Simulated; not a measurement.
# Ca2Al2F10, PBE: a self-consistent calculation at fixed positions

Program: an electronic-structure code (development build), plane waves with its own PAW datasets. The cell is strained, with displaced atoms. It was generated, and needn't be a real material.

## Input

Lengths are in Å, energies in eV and positions fractional. Keys for the starting density, mixing and convergence are left out.

```yaml
crystal:
  lattice:
    - [4.247288, 3.248874, 0.039756]
    - [4.260014, -3.266425, 0.025722]
    - [2.987343, -0.021059, -6.913368]
  atoms:
    - { symbol: Ca, position: [0.530681, 0.495037, 0.75523] }
    - { symbol: Ca, position: [0.437663, 0.595521, 0.247877] }
    - { symbol: Al, position: [0.964419, 0.018265, 0.997126] }
    - { symbol: Al, position: [0.004459, 0.99908, 0.491574] }
    - { symbol: F, position: [0.888687, 0.127814, 0.741251] }
    - { symbol: F, position: [0.048249, 0.959461, 0.238788] }
    - { symbol: F, position: [0.706069, 0.279259, 0.020658] }
    - { symbol: F, position: [0.720591, 0.273152, 0.432735] }
    - { symbol: F, position: [0.28138, 0.705702, 0.97511] }
    - { symbol: F, position: [0.289631, 0.76611, 0.521436] }
    - { symbol: F, position: [0.766846, 0.763702, 0.12682] }
    - { symbol: F, position: [0.21057, 0.225007, 0.39775] }
    - { symbol: F, position: [0.234326, 0.184721, 0.878889] }
    - { symbol: F, position: [0.805884, 0.790953, 0.583923] }
kpoints:
  mp_grid: { grid: [4, 4, 3], shift: [0.0, 0.5, 0.0] }
magnetization:
  spin_polarized: false
scf:
  occupations: { method: fermi_dirac }
  lower_state_search: "off"
hamiltonian:
  pseudopotentials: { kind: paw }
  xc: pbe
basis:
  ecutwfc: 420
```

## Result

- Free energy: -12814.8148 eV per cell, -915.3439 eV per atom (its zero depends on the PAW datasets)
- Energy extrapolated to zero smearing: -12814.8148 eV per cell
- Valence electrons: 96
- k-points at the start of the run: 24
- Spin: not polarised

Electrons near each atom are the smooth valence density's integral over a sphere (radii in Å: Ca 1.40, Al 1.40, F 0.96). The spheres may overlap, only waves up to 11 Å⁻¹ are summed, and the values aren't ionic charges.

| Atom | Electrons |
|---|---|
| Ca 1 | 8.47 |
| Ca 2 | 8.59 |
| Al 3 | 4.26 |
| Al 4 | 5.47 |
| F 5 | 6.76 |
| F 6 | 6.79 |
| F 7 | 6.81 |
| F 8 | 6.75 |
| F 9 | 6.75 |
| F 10 | 6.80 |
| F 11 | 6.80 |
| F 12 | 6.80 |
| F 13 | 6.78 |
| F 14 | 6.84 |

Long-wave Fourier components of the smooth valence density, as its integral over the cell times exp(-iG·r), in electrons:

| h k l | d, Å | Re | Im |
|---|---|---|---|
| 0 0 1 | 6.936 | -0.70 | -2.65 |
| 0 1 0 | 5.014 | 2.28 | 0.94 |
| 1 0 0 | 5.005 | -1.27 | 0.81 |
| 0 1 1 | 4.661 | 4.20 | -1.54 |
| 1 0 1 | 4.634 | -5.60 | -1.45 |
| 1 1 1 | 4.179 | 2.10 | 0.39 |
| 1 1 0 | 3.918 | 29.1 | -4.90 |
| 1 0 -1 | 3.655 | -0.20 | 0.87 |
| 0 1 -1 | 3.650 | -9.03 | 0.53 |
| 0 0 2 | 3.468 | 2.86 | 2.61 |
| 1 1 2 | 3.316 | 2.25 | 4.93 |
| 0 1 2 | 3.264 | 25.0 | 0.68 |
| 1 -1 0 | 3.258 | 16.6 | 3.74 |
| 1 0 2 | 3.248 | 18.3 | -3.90 |

This state isn't known to be the ground state.
